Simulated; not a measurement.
# Ga4Cl8H4, a composed functional: a self-consistent calculation at fixed positions

Program: an electronic-structure code (development build), plane waves with its own PAW datasets. The cell is a known structure type with other elements put in, at an estimated volume, with no exact symmetry. It was generated, and needn't be a real material.

## Input

Lengths are in Å, energies in eV and positions fractional. Keys for the starting density, mixing and convergence are left out.

```yaml
crystal:
  lattice:
    - [6.16724658, -0.00235101, -0.00190296]
    - [3.08588499, -5.92014791, -0.00112761]
    - [0.60695808, -0.00052289, -9.81226713]
  atoms:
    - { symbol: Ga, position: [0.326201, 0.744186, 0.420529] }
    - { symbol: Ga, position: [0.926228, 0.73254, 0.078245] }
    - { symbol: Ga, position: [0.670878, 0.264685, 0.578236] }
    - { symbol: Ga, position: [0.074315, 0.258627, 0.91945] }
    - { symbol: Cl, position: [0.964715, 0.782328, 0.41827] }
    - { symbol: Cl, position: [0.261031, 0.771807, 0.082254] }
    - { symbol: Cl, position: [0.033338, 0.232993, 0.579258] }
    - { symbol: Cl, position: [0.747365, 0.220277, 0.922874] }
    - { symbol: Cl, position: [0.445502, 0.636549, 0.643478] }
    - { symbol: Cl, position: [0.912937, 0.637474, 0.856498] }
    - { symbol: Cl, position: [0.567356, 0.361846, 0.357406] }
    - { symbol: Cl, position: [0.081445, 0.360838, 0.140288] }
    - { symbol: H, position: [0.420708, 0.874368, 0.36959] }
    - { symbol: H, position: [0.69886, 0.880614, 0.131063] }
    - { symbol: H, position: [0.581293, 0.114966, 0.632874] }
    - { symbol: H, position: [0.296635, 0.120375, 0.865916] }
kpoints:
  mp_grid: { grid: [4, 3, 2], shift: [0.5, 0.0, 0.0] }
magnetization:
  spin_polarized: false
scf:
  occupations: { method: fermi_dirac, width: 0.0301 }
  lower_state_search: "off"
hamiltonian:
  pseudopotentials: { kind: paw }
  xc:
    exchange: { pbe: { weight: 1.0, kappa: 0.574, mu: 0.1245 } }
    correlation: pbe
basis:
  ecutwfc: 420
```

## Result

- Free energy: -23474.8471 eV per cell, -1467.1779 eV per atom (its zero depends on the PAW datasets)
- Energy extrapolated to zero smearing: -23474.8471 eV per cell
- Valence electrons: 112
- k-points at the start of the run: 12
- Spin: not polarised

Electrons near each atom are the smooth valence density's integral over a sphere (radii in Å: Ga 1.40, Cl 1.28, H 0.66). The spheres may overlap, only waves up to 11 Å⁻¹ are summed, and the values aren't ionic charges.

| Atom | Electrons |
|---|---|
| Ga 1 | 12.58 |
| Ga 2 | 12.52 |
| Ga 3 | 12.53 |
| Ga 4 | 12.60 |
| Cl 5 | 6.24 |
| Cl 6 | 6.21 |
| Cl 7 | 6.24 |
| Cl 8 | 6.24 |
| Cl 9 | 6.23 |
| Cl 10 | 6.23 |
| Cl 11 | 6.23 |
| Cl 12 | 6.24 |
| H 13 | 0.80 |
| H 14 | 0.76 |
| H 15 | 0.71 |
| H 16 | 0.79 |

Long-wave Fourier components of the smooth valence density, as its integral over the cell times exp(-iG·r), in electrons:

| h k l | d, Å | Re | Im |
|---|---|---|---|
| 0 0 1 | 9.812 | 0.06 | -0.07 |
| 0 1 0 | 5.919 | -12.2 | -0.10 |
| 1 1 0 | 5.463 | 16.6 | -1.31 |
| 1 0 0 | 5.460 | 17.4 | 0.55 |
| 0 1 1 | 5.068 | 19.9 | -0.20 |
| 0 1 -1 | 5.068 | -20.5 | 0.30 |
| 0 0 2 | 4.906 | 30.5 | 0.13 |
| 1 1 1 | 4.889 | -21.1 | -0.31 |
| 1 0 1 | 4.886 | 20.1 | -0.10 |
| 1 1 -1 | 4.665 | -39.1 | 0.65 |
| 1 0 -1 | 4.663 | 37.5 | -0.11 |
| 0 1 2 | 3.777 | 2.11 | 1.03 |
| 0 1 -2 | 3.777 | 2.19 | -1.82 |
| 1 1 2 | 3.754 | 16.4 | 0.47 |

This state isn't known to be the ground state.
